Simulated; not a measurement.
# CNi, PBE: a self-consistent calculation at fixed positions

Program: an electronic-structure code (development build), plane waves with its own PAW datasets. The cell is a known structure type with other elements put in, then strained and with its atoms displaced. It was generated, and needn't be a real material.

## Input

Lengths are in Å, energies in eV and positions fractional. Keys for the starting density, mixing and convergence are left out.

```yaml
crystal:
  lattice:
    - [-0.007429, 1.97365, 1.978469]
    - [1.975177, -0.008799, 1.979839]
    - [1.961668, 1.961511, 0.004709]
  atoms:
    - { symbol: C, position: [0.91935, 0.064236, 0.003518] }
    - { symbol: Ni, position: [0.444555, 0.510472, 0.549898] }
kpoints:
  mp_grid: { grid: [8, 8, 8], shift: [0.5, 0.0, 0.0] }
magnetization:
  spin_polarized: false
scf:
  occupations: { method: fermi_dirac }
  lower_state_search: "off"
hamiltonian:
  pseudopotentials: { kind: paw }
  xc: pbe
basis:
  ecutwfc: 420
```

## Result

- Free energy: -6088.3425 eV per cell, -3044.1712 eV per atom (its zero depends on the PAW datasets)
- Energy extrapolated to zero smearing: -6088.3245 eV per cell
- Valence electrons: 22
- k-points at the start of the run: 256
- Spin: not polarised

Electrons near each atom are the smooth valence density's integral over a sphere (radii in Å: C 1.06, Ni 1.38). The spheres may overlap, only waves up to 11 Å⁻¹ are summed, and the values aren't ionic charges.

| Atom | Electrons |
|---|---|
| C 1 | 4.00 |
| Ni 2 | 18.88 |

Long-wave Fourier components of the smooth valence density, as its integral over the cell times exp(-iG·r), in electrons:

| h k l | d, Å | Re | Im |
|---|---|---|---|
| 0 1 0 | 2.288 | -10.1 | 0.08 |
| 1 0 0 | 2.286 | -9.49 | -3.15 |
| 1 1 1 | 2.275 | -9.95 | 0.50 |
| 0 0 1 | 2.267 | -9.36 | 3.56 |
| 1 1 0 | 1.977 | 11.1 | 3.00 |
| 0 1 1 | 1.972 | 10.6 | -4.29 |
| 1 0 1 | 1.972 | 11.3 | 0.88 |
| 1 -1 0 | 1.402 | 6.71 | 3.13 |
| 1 2 1 | 1.398 | 7.37 | -0.79 |
| 2 1 1 | 1.397 | 7.00 | 2.40 |
| 0 1 -1 | 1.395 | 7.14 | 1.60 |
| 1 0 -1 | 1.394 | 5.85 | 4.50 |
| 1 1 2 | 1.387 | 6.92 | -2.34 |
| 0 2 1 | 1.194 | -4.93 | 2.28 |

This state isn't known to be the ground state.
